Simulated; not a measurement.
# O4Na2Tl2, PBE: a self-consistent calculation at fixed positions

Program: an electronic-structure code (development build), plane waves with its own PAW datasets. The cell is strained, with displaced atoms. It was generated, and needn't be a real material.

## Input

Lengths are in Å, energies in eV and positions fractional. Keys for the starting density, mixing and convergence are left out.

```yaml
crystal:
  lattice:
    - [4.861871, 2.859258, 0.156394]
    - [-1.653624, 2.916416, 0.023334]
    - [0.125729, -1.827452, 5.546517]
  atoms:
    - { symbol: O, position: [0.132478, 0.366655, 0.738989] }
    - { symbol: O, position: [0.616272, 0.764868, 0.733921] }
    - { symbol: O, position: [0.376845, 0.195662, 0.27299] }
    - { symbol: O, position: [0.865149, 0.664349, 0.266919] }
    - { symbol: Na, position: [0.235117, 0.81026, 0.476744] }
    - { symbol: Na, position: [0.735991, 0.194854, 0.476649] }
    - { symbol: Tl, position: [0.990019, 0.966187, 0.031558] }
    - { symbol: Tl, position: [0.521651, 0.481692, 0.014056] }
kpoints:
  mp_grid: { grid: [3, 6, 3], shift: [0.5, 0.0, 0.0] }
magnetization:
  spin_polarized: false
scf:
  occupations: { method: fermi_dirac, width: 0.0425 }
  lower_state_search: "off"
hamiltonian:
  pseudopotentials: { kind: paw }
  xc: pbe
basis:
  ecutwfc: 420
```

## Result

- Free energy: -28127.2297 eV per cell, -3515.9037 eV per atom (its zero depends on the PAW datasets)
- Energy extrapolated to zero smearing: -28127.2297 eV per cell
- Valence electrons: 68
- k-points at the start of the run: 28
- Spin: not polarised

Electrons near each atom are the smooth valence density's integral over a sphere (radii in Å: O 0.95, Na 1.40, Tl 1.40). The spheres may overlap, only waves up to 11 Å⁻¹ are summed, and the values aren't ionic charges.

| Atom | Electrons |
|---|---|
| O 1 | 5.47 |
| O 2 | 5.51 |
| O 3 | 5.56 |
| O 4 | 5.64 |
| Na 5 | 8.64 |
| Na 6 | 8.71 |
| Tl 7 | 11.26 |
| Tl 8 | 11.27 |

Long-wave Fourier components of the smooth valence density, as the integral over the cell of the density times exp(-iG·r), in electrons:

| h k l | d, Å | Re | Im |
|---|---|---|---|
| 1 0 0 | 5.605 | -0.59 | 1.90 |
| 0 0 1 | 5.578 | 2.37 | -5.16 |
| 1 0 -1 | 4.200 | -0.68 | 2.85 |
| 1 0 1 | 3.747 | 1.05 | 0.69 |
| 0 1 0 | 3.222 | 1.21 | 1.41 |
| 0 1 -1 | 3.199 | -3.49 | 4.04 |
| 1 1 -1 | 2.839 | -3.96 | 3.52 |
| 1 -1 0 | 2.813 | 6.59 | -4.14 |
| 2 0 0 | 2.803 | -0.65 | -3.18 |
| 0 0 2 | 2.789 | 7.82 | 0.85 |
| 1 1 0 | 2.774 | 9.07 | 2.24 |
| 1 -1 1 | 2.721 | 7.37 | -0.92 |
| 2 0 -1 | 2.627 | 8.00 | 0.43 |
| 1 0 -2 | 2.618 | -0.47 | 2.47 |

This state isn't known to be the ground state.
